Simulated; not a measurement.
# ISe2, BLYP: a self-consistent calculation at fixed positions

Program: an electronic-structure code (development build), plane waves with its own PAW datasets. The cell is a known structure type with other elements put in, at an estimated volume. It was generated, and needn't be a real material.

## Input

Lengths are in Å, energies in eV and positions fractional. Keys for the starting density, mixing and convergence are left out.

```yaml
crystal:
  lattice:
    - [2.11906, 3.670318, 0.0]
    - [-2.11906, 3.670318, 0.0]
    - [0.0, 0.0, 5.761389]
  atoms:
    - { symbol: I, position: [0.0, 0.0, 0.0] }
    - { symbol: Se, position: [0.3333, 0.3334, 0.25] }
    - { symbol: Se, position: [0.6667, 0.6666, 0.75] }
kpoints:
  mp_grid: { grid: [5, 5, 3], shift: [0.0, 0.0, 0.5] }
magnetization:
  spin_polarized: false
scf:
  occupations: { method: fermi_dirac, width: 0.0477 }
  lower_state_search: "off"
hamiltonian:
  pseudopotentials: { kind: paw }
  xc: blyp
basis:
  ecutwfc: 420
```

## Result

- Free energy: -18488.6657 eV per cell, -6162.8886 eV per atom (its zero depends on the PAW datasets)
- Energy extrapolated to zero smearing: -18488.6564 eV per cell
- Valence electrons: 49
- k-points at the start of the run: 24
- Spin: not polarised

Electrons near each atom are the smooth valence density's integral over a sphere (radii in Å: I 1.40, Se 1.40). The spheres may overlap, only waves up to 11 Å⁻¹ are summed, and the values aren't ionic charges.

| Atom | Electrons |
|---|---|
| I 1 | 14.90 |
| Se 2 | 14.88 |
| Se 3 | 14.88 |

Long-wave Fourier components of the smooth valence density, as its integral over the cell times exp(-iG·r), in electrons:

| h k l | d, Å | Re | Im |
|---|---|---|---|
| 0 0 1 | 5.761 | 14.2 | 0.00 |
| 0 1 0 | 3.670 | -0.59 | 0.00 |
| 1 0 0 | 3.670 | -0.57 | 0.00 |
| 1 1 0 | 3.670 | -0.57 | 0.00 |
| 0 1 1 | 3.095 | -8.94 | 0.00 |
| 0 1 -1 | 3.095 | 29.5 | 0.00 |
| 1 0 1 | 3.095 | -8.95 | 0.00 |
| 1 0 -1 | 3.095 | 29.5 | 0.00 |
| 1 1 1 | 3.095 | 29.5 | 0.00 |
| 1 1 -1 | 3.095 | -8.95 | 0.00 |
| 0 0 2 | 2.881 | -11.4 | 0.00 |
| 0 1 2 | 2.266 | 16.2 | 0.00 |
| 0 1 -2 | 2.266 | 16.4 | 0.00 |
| 1 0 2 | 2.266 | 16.2 | 0.00 |

This state isn't known to be the ground state.
